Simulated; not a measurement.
# ScClCu3S3, r2SCAN: a self-consistent calculation at fixed positions

Program: an electronic-structure code (development build), plane waves with its own PAW datasets. The cell is a known structure type with other elements put in, at an estimated volume. It was generated, and needn't be a real material.

## Input

Lengths are in Å, energies in eV and positions fractional. Keys for the starting density, mixing and convergence are left out.

```yaml
crystal:
  lattice:
    - [3.56692516, 2.05936492, 3.36051446]
    - [-3.56692516, 2.05936492, 3.36051446]
    - [0.0, -4.11872984, 3.36051446]
  atoms:
    - { symbol: Sc, position: [0.25, 0.25, 0.25] }
    - { symbol: Cl, position: [0.5691, 0.5691, 0.5691] }
    - { symbol: Cu, position: [0.7684, 0.1991, 0.7684] }
    - { symbol: Cu, position: [0.7684, 0.7684, 0.1991] }
    - { symbol: Cu, position: [0.1991, 0.7684, 0.7684] }
    - { symbol: S, position: [0.9734, 0.4641, 0.9734] }
    - { symbol: S, position: [0.9734, 0.9734, 0.4641] }
    - { symbol: S, position: [0.4641, 0.9734, 0.9734] }
kpoints:
  mp_grid: { grid: [4, 4, 4], shift: [0.5, 0.5, 0.5] }
magnetization:
  spin_polarized: false
scf:
  occupations: { method: fermi_dirac }
  lower_state_search: "off"
hamiltonian:
  pseudopotentials: { kind: paw }
  xc: r2scan
basis:
  ecutwfc: 500
```

## Result

- Free energy: -25841.3072 eV per cell, -3230.1634 eV per atom (its zero depends on the PAW datasets)
- Energy extrapolated to zero smearing: -25841.2188 eV per cell
- Valence electrons: 93
- k-points at the start of the run: 10
- Spin: not polarised

Electrons near each atom are the smooth valence density's integral over a sphere (radii in Å: Sc 1.40, Cl 1.28, Cu 1.40, S 1.32). The spheres may overlap, only waves up to 11 Å⁻¹ are summed, and the values aren't ionic charges.

| Atom | Electrons |
|---|---|
| Sc 1 | 9.77 |
| Cl 2 | 6.33 |
| Cu 3 | 18.79 |
| Cu 4 | 18.79 |
| Cu 5 | 18.79 |
| S 6 | 5.60 |
| S 7 | 5.60 |
| S 8 | 5.60 |

Long-wave Fourier components of the smooth valence density, as its integral over the cell times exp(-iG·r), in electrons:

| h k l | d, Å | Re | Im |
|---|---|---|---|
| 0 1 0 | 5.268 | 9.03 | 12.0 |
| 1 0 0 | 5.268 | 9.03 | 12.0 |
| 0 0 1 | 5.268 | 9.03 | 12.0 |
| 1 1 0 | 3.906 | 7.86 | 4.80 |
| 0 1 1 | 3.906 | 7.86 | 4.80 |
| 1 0 1 | 3.906 | 7.86 | 4.80 |
| 0 1 -1 | 3.567 | -4.62 | 0.00 |
| 1 0 -1 | 3.567 | -4.62 | 0.00 |
| 1 -1 0 | 3.567 | -4.62 | 0.00 |
| 1 1 1 | 3.361 | -13.5 | 51.4 |
| 1 1 -1 | 2.954 | -9.18 | -45.9 |
| 1 -1 1 | 2.954 | -9.18 | -45.9 |
| 1 -1 -1 | 2.954 | -9.18 | 45.9 |
| 0 2 0 | 2.634 | -35.6 | -1.96 |

This state isn't known to be the ground state.
